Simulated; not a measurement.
# InNSc3, a composed functional: a self-consistent calculation at fixed positions

Program: an electronic-structure code (development build), plane waves with its own PAW datasets. The cell matches entry 1533894 of the Crystallography Open Database, at 1.003 times its volume per atom.

## Input

Lengths are in Å, energies in eV and positions fractional. Keys for the starting density, mixing and convergence are left out.

```yaml
crystal:
  lattice:
    - [4.452059, 0.0, 0.0]
    - [0.0, 4.452059, 0.0]
    - [0.0, 0.0, 4.452059]
  atoms:
    - { symbol: In, position: [0.0, 0.0, 0.0] }
    - { symbol: "N", position: [0.5, 0.5, 0.5] }
    - { symbol: Sc, position: [0.5, 0.5, 0.0] }
    - { symbol: Sc, position: [0.0, 0.5, 0.5] }
    - { symbol: Sc, position: [0.5, 0.0, 0.5] }
kpoints:
  mp_grid: { grid: [4, 4, 4], shift: [0.0, 0.0, 0.0] }
magnetization:
  spin_polarized: false
scf:
  occupations: { method: fermi_dirac, width: 0.0189 }
  lower_state_search: "off"
hamiltonian:
  pseudopotentials: { kind: paw }
  xc: { exchange: r2scan, correlation: pbesol }
basis:
  ecutwfc: 500
```

## Result

- Free energy: -12445.2434 eV per cell, -2489.0487 eV per atom (its zero depends on the PAW datasets)
- Energy extrapolated to zero smearing: -12445.2412 eV per cell
- Valence electrons: 51
- k-points at the start of the run: 10
- Spin: not polarised

Electrons near each atom are the smooth valence density's integral over a sphere (radii in Å: In 1.40, N 1.02, Sc 1.40). The spheres may overlap, only waves up to 11 Å⁻¹ are summed, and the values aren't ionic charges.

| Atom | Electrons |
|---|---|
| In 1 | 11.68 |
| N 2 | 4.99 |
| Sc 3 | 9.66 |
| Sc 4 | 9.66 |
| Sc 5 | 9.66 |

Long-wave Fourier components of the smooth valence density, as its integral over the cell times exp(-iG·r), in electrons:

| h k l | d, Å | Re | Im |
|---|---|---|---|
| 0 0 1 | 4.452 | -2.49 | 0.00 |
| 0 1 0 | 4.452 | -2.49 | 0.00 |
| 1 0 0 | 4.452 | -2.49 | 0.00 |
| 0 1 1 | 3.148 | 5.01 | 0.00 |
| 0 1 -1 | 3.148 | 5.01 | 0.00 |
| 1 0 1 | 3.148 | 5.01 | 0.00 |
| 1 0 -1 | 3.148 | 5.01 | 0.00 |
| 1 1 0 | 3.148 | 5.01 | 0.00 |
| 1 -1 0 | 3.148 | 5.01 | 0.00 |
| 1 1 1 | 2.570 | 19.8 | 0.00 |
| 1 1 -1 | 2.570 | 19.8 | 0.00 |
| 1 -1 1 | 2.570 | 19.8 | 0.00 |
| 1 -1 -1 | 2.570 | 19.8 | 0.00 |
| 0 0 2 | 2.226 | 22.1 | 0.00 |

This state isn't known to be the ground state.
